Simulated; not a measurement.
# Cu4O4, LDA +U: a self-consistent calculation at fixed positions

Program: an electronic-structure code (development build), plane waves with its own PAW datasets. The cell matches entry 9016105 of the Crystallography Open Database, at 1.004 times its volume per atom.

## Input

Lengths are in Å, energies in eV and positions fractional. Keys for the starting density, mixing and convergence are left out.

```yaml
crystal:
  lattice:
    - [3.1983835, 1.71266159, -5.06474805]
    - [2.34474626, -1.71266159, 0.0]
    - [1.49110903, 1.71266159, 5.06474805]
  atoms:
    - { symbol: Cu, position: [0.25, 0.0, 0.25], spin: 1.0 }
    - { symbol: Cu, position: [0.75, 0.0, 0.75], spin: -1.0 }
    - { symbol: Cu, position: [0.25, 0.5, 0.75], spin: -1.0 }
    - { symbol: Cu, position: [0.75, 0.5, 0.25], spin: -1.0 }
    - { symbol: O, position: [0.08395, 0.5821, 0.33395] }
    - { symbol: O, position: [0.58395, 0.5821, 0.83395] }
    - { symbol: O, position: [0.41605, 0.4179, 0.16605] }
    - { symbol: O, position: [0.91605, 0.4179, 0.66605] }
kpoints:
  mp_grid: { grid: [4, 6, 4], shift: [0.5, 0.5, 0.0] }
magnetization:
  spin_polarized: true
scf:
  occupations: { method: gaussian, width: 0.0126 }
hamiltonian:
  pseudopotentials: { kind: paw }
  xc: lda
  hubbard:
    projectors: all-electron-ortho-atomic
    sites: [{ species: Cu, l: d, u: 3.81, j: 0.89 }]
basis:
  ecutwfc: 420
```

## Result

- Free energy: -28435.7980 eV per cell, -3554.4748 eV per atom (its zero depends on the PAW datasets)
- Energy extrapolated to zero smearing: -28435.7980 eV per cell
- Valence electrons: 100
- k-points at the start of the run: 48
- Spin: collinear
- Total spin moment of the cell: about 0.0 μB

Electrons near each atom are the smooth valence density's integral over a sphere (radii in Å: Cu 1.40, O 0.95). The spheres may overlap, only waves up to 11 Å⁻¹ are summed, and the values aren't ionic charges. The spin moments are the program's own, from other spheres that don't overlap.

| Atom | Electrons | Spin moment, μB |
|---|---|---|
| Cu 1 | 19.06 | 0.48 |
| Cu 2 | 19.06 | -0.48 |
| Cu 3 | 19.06 | 0.47 |
| Cu 4 | 19.06 | -0.47 |
| O 5 | 5.63 | 0.15 |
| O 6 | 5.63 | -0.15 |
| O 7 | 5.63 | 0.15 |
| O 8 | 5.63 | -0.15 |

Long-wave Fourier components of the smooth valence density, as its integral over the cell times exp(-iG·r), in electrons:

| h k l | d, Å | Re | Im |
|---|---|---|---|
| 1 0 1 | 2.752 | -14.4 | 0.00 |
| 0 1 0 | 2.752 | -14.3 | 0.00 |
| 2 0 -2 | 2.532 | 37.7 | 0.00 |
| 2 0 0 | 2.526 | -45.5 | 0.00 |
| 1 1 -1 | 2.526 | 45.5 | 0.00 |
| 0 0 2 | 2.324 | -57.6 | 0.00 |
| 1 -1 -1 | 2.324 | 57.6 | 0.00 |
| 1 1 1 | 2.312 | -36.2 | 0.00 |
| 3 0 -1 | 1.963 | 10.1 | 0.00 |
| 2 1 -2 | 1.963 | 10.1 | 0.00 |
| 3 1 -1 | 1.869 | -53.9 | 0.00 |
| 1 0 -3 | 1.778 | 8.67 | 0.00 |
| 2 -1 -2 | 1.778 | 8.66 | 0.00 |
| 1 -1 1 | 1.713 | -35.0 | 0.00 |

This state isn't known to be the ground state.
